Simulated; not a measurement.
# Li4Be2Si2O8, a composed functional: a self-consistent calculation at fixed positions

Program: an electronic-structure code (development build), plane waves with its own PAW datasets. The cell is strained, with displaced atoms. It was generated, and needn't be a real material.

## Input

Lengths are in Å, energies in eV and positions fractional. Keys for the starting density, mixing and convergence are left out.

```yaml
crystal:
  lattice:
    - [4.773623, 0.006882, -0.032292]
    - [0.00728, 4.972998, -0.067639]
    - [-0.078312, -0.083813, 6.30164]
  atoms:
    - { symbol: Li, position: [0.998999, 0.163464, 0.555315] }
    - { symbol: Li, position: [0.502185, 0.836391, 0.060415] }
    - { symbol: Li, position: [0.507206, 0.325143, 0.736728] }
    - { symbol: Li, position: [0.001957, 0.674754, 0.234958] }
    - { symbol: Be, position: [0.52494, 0.332754, 0.244324] }
    - { symbol: Be, position: [0.015333, 0.664436, 0.741622] }
    - { symbol: Si, position: [0.997333, 0.168623, 0.002837] }
    - { symbol: Si, position: [0.501997, 0.828666, 0.502476] }
    - { symbol: O, position: [0.352273, 0.162446, 0.048852] }
    - { symbol: O, position: [0.85199, 0.835752, 0.549641] }
    - { symbol: O, position: [0.423529, 0.147673, 0.458474] }
    - { symbol: O, position: [0.919513, 0.848134, 0.954634] }
    - { symbol: O, position: [0.419758, 0.649737, 0.232871] }
    - { symbol: O, position: [0.926615, 0.351196, 0.735737] }
    - { symbol: O, position: [0.844885, 0.347477, 0.204726] }
    - { symbol: O, position: [0.3511, 0.655581, 0.706662] }
kpoints:
  mp_grid: { grid: [4, 4, 3], shift: [0.5, 0.5, 0.5] }
magnetization:
  spin_polarized: false
scf:
  occupations: { method: fermi_dirac }
  lower_state_search: "off"
hamiltonian:
  pseudopotentials: { kind: paw }
  xc:
    exchange: { pbe: { weight: 1.0, kappa: 0.763, mu: 0.1407 } }
    correlation: lda
basis:
  ecutwfc: 420
```

## Result

- Free energy: -6852.0313 eV per cell, -428.2520 eV per atom (its zero depends on the PAW datasets)
- Energy extrapolated to zero smearing: -6852.0313 eV per cell
- Valence electrons: 72
- k-points at the start of the run: 24
- Spin: not polarised

Electrons near each atom are the smooth valence density's integral over a sphere (radii in Å: Li 1.40, Be 1.31, Si 1.40, O 0.95). The spheres may overlap, only waves up to 11 Å⁻¹ are summed, and the values aren't ionic charges.

| Atom | Electrons |
|---|---|
| Li 1 | 5.29 |
| Li 2 | 5.26 |
| Li 3 | 3.66 |
| Li 4 | 3.67 |
| Be 5 | 4.30 |
| Be 6 | 4.33 |
| Si 7 | 5.59 |
| Si 8 | 5.62 |
| O 9 | 5.86 |
| O 10 | 5.88 |
| O 11 | 5.86 |
| O 12 | 5.87 |
| O 13 | 5.83 |
| O 14 | 5.84 |
| O 15 | 5.89 |
| O 16 | 5.84 |

Long-wave Fourier components of the smooth valence density, as the integral over the cell of the density times exp(-iG·r), in electrons:

| h k l | d, Å | Re | Im |
|---|---|---|---|
| 0 0 1 | 6.299 | 0.12 | 0.13 |
| 0 1 0 | 4.972 | 0.71 | 0.22 |
| 1 0 0 | 4.773 | -0.15 | 0.26 |
| 0 1 -1 | 3.955 | 1.07 | -1.04 |
| 0 1 1 | 3.853 | -1.38 | -0.89 |
| 1 0 -1 | 3.840 | 3.50 | -7.96 |
| 1 0 1 | 3.770 | 2.41 | 5.18 |
| 1 1 0 | 3.447 | -0.20 | -0.73 |
| 1 -1 0 | 3.439 | -0.20 | 0.60 |
| 0 0 2 | 3.150 | -1.49 | -11.0 |
| 1 1 -1 | 3.066 | 3.95 | -4.14 |
| 1 -1 1 | 3.024 | -3.10 | 0.22 |
| 1 -1 -1 | 3.012 | 4.00 | -4.58 |
| 1 1 1 | 2.984 | -2.96 | -0.25 |

This state isn't known to be the ground state.
